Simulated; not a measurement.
# AlF3, HSE06: a self-consistent calculation at fixed positions

Program: an electronic-structure code (development build), plane waves with its own PAW datasets. The system is an isolated atom, molecule or cluster in a periodic box.

## Input

Lengths are in Å, energies in eV and positions fractional. Keys for the starting density, mixing and convergence are left out.

```yaml
crystal:
  lattice:
    - [12.348102, 0.0, 0.0]
    - [0.0, 12.348102, 0.0]
    - [0.0, 0.0, 12.348102]
  atoms:
    - { symbol: Al, position: [0.5, 0.5, 0.5], spin: 2.0 }
    - { symbol: F, position: [0.647838562, 0.5, 0.5] }
    - { symbol: F, position: [0.426080719, 0.62803195, 0.5] }
    - { symbol: F, position: [0.426080719, 0.37196805, 0.5] }
kpoints:
  mp_grid: { grid: [1, 1, 1], shift: [0, 0, 0] }
magnetization:
  spin_polarized: true
scf:
  occupations: { method: fermi_dirac, width: 0.0133 }
hamiltonian:
  pseudopotentials: { kind: paw }
  xc: hse06
basis:
  ecutwfc: 420
```

## Result

- Free energy: -2964.3456 eV per cell, -741.0864 eV per atom (its zero depends on the PAW datasets)
- Valence electrons: 24
- k-points at the start of the run: 1
- Spin: collinear, with every site's spin moment under 0.01 μB

Electrons near each atom are the smooth valence density's integral over a sphere (radii in Å: Al 1.40, F 0.96). The spheres may overlap, only waves up to 11 Å⁻¹ are summed, and the values aren't ionic charges.

| Atom | Electrons |
|---|---|
| Al 1 | 2.71 |
| F 2 | 6.69 |
| F 3 | 6.69 |
| F 4 | 6.69 |

Long-wave Fourier components of the smooth valence density, as its integral over the cell times exp(-iG·r), in electrons:

| h k l | d, Å | Re | Im |
|---|---|---|---|
| 0 0 1 | 12.348 | -23.5 | 0.00 |
| 0 1 0 | 12.348 | -19.0 | 0.00 |
| 1 0 0 | 12.348 | -19.0 | -0.69 |
| 0 1 1 | 8.731 | 18.6 | 0.00 |
| 0 1 -1 | 8.731 | 18.6 | 0.00 |
| 1 0 1 | 8.731 | 18.6 | 0.67 |
| 1 0 -1 | 8.731 | 18.6 | 0.67 |
| 1 1 0 | 8.731 | 14.6 | -1.28 |
| 1 -1 0 | 8.731 | 14.6 | -1.28 |
| 1 1 1 | 7.129 | -14.3 | 1.25 |
| 1 1 -1 | 7.129 | -14.3 | 1.25 |
| 1 -1 1 | 7.129 | -14.3 | 1.25 |
| 1 -1 -1 | 7.129 | -14.3 | 1.25 |
| 0 0 2 | 6.174 | 22.0 | 0.00 |

This state isn't known to be the ground state.
